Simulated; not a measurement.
# KBr, PBE: a self-consistent calculation at fixed positions

Program: an electronic-structure code (development build), plane waves with its own PAW datasets. The cell is strained, with displaced atoms. It was generated, and needn't be a real material.

## Input

Lengths are in Å, energies in eV and positions fractional. Keys for the starting density, mixing and convergence are left out.

```yaml
crystal:
  lattice:
    - [-0.00675, 3.249468, 3.251635]
    - [3.243124, 0.003641, 3.241244]
    - [3.247928, 3.243881, -0.001163]
  atoms:
    - { symbol: K, position: [0.006281, 0.000501, 0.003976] }
    - { symbol: Br, position: [0.484655, 0.51762, 0.494806] }
kpoints:
  mp_grid: { grid: [5, 5, 5], shift: [0.0, 0.5, 0.5] }
magnetization:
  spin_polarized: false
scf:
  occupations: { method: fermi_dirac }
  lower_state_search: "off"
hamiltonian:
  pseudopotentials: { kind: paw }
  xc: pbe
basis:
  ecutwfc: 420
```

## Result

- Free energy: -4324.4635 eV per cell, -2162.2318 eV per atom (its zero depends on the PAW datasets)
- Energy extrapolated to zero smearing: -4324.4635 eV per cell
- Valence electrons: 16
- k-points at the start of the run: 63
- Spin: not polarised

Electrons near each atom are the smooth valence density's integral over a sphere (radii in Å: K 1.40, Br 1.40). The spheres may overlap, only waves up to 11 Å⁻¹ are summed, and the values aren't ionic charges.

| Atom | Electrons |
|---|---|
| K 1 | 7.84 |
| Br 2 | 6.12 |

Long-wave Fourier components of the smooth valence density, as its integral over the cell times exp(-iG·r), in electrons:

| h k l | d, Å | Re | Im |
|---|---|---|---|
| 1 0 0 | 3.758 | 1.92 | -0.63 |
| 0 0 1 | 3.749 | 1.91 | -0.28 |
| 1 1 1 | 3.748 | 1.89 | -0.48 |
| 0 1 0 | 3.742 | 1.94 | 0.43 |
| 0 1 1 | 3.249 | 8.74 | -0.41 |
| 1 1 0 | 3.247 | 8.75 | -0.28 |
| 1 0 1 | 3.245 | 8.71 | 0.09 |
| 1 0 -1 | 2.301 | 5.13 | 0.04 |
| 2 1 1 | 2.299 | 5.09 | -0.23 |
| 1 -1 0 | 2.297 | 5.08 | 0.15 |
| 1 1 2 | 2.295 | 5.09 | -0.27 |
| 1 2 1 | 2.293 | 5.08 | -0.39 |
| 0 1 -1 | 2.292 | 5.08 | -0.12 |
| 1 -1 -1 | 1.962 | 2.21 | -0.14 |

This state isn't known to be the ground state.
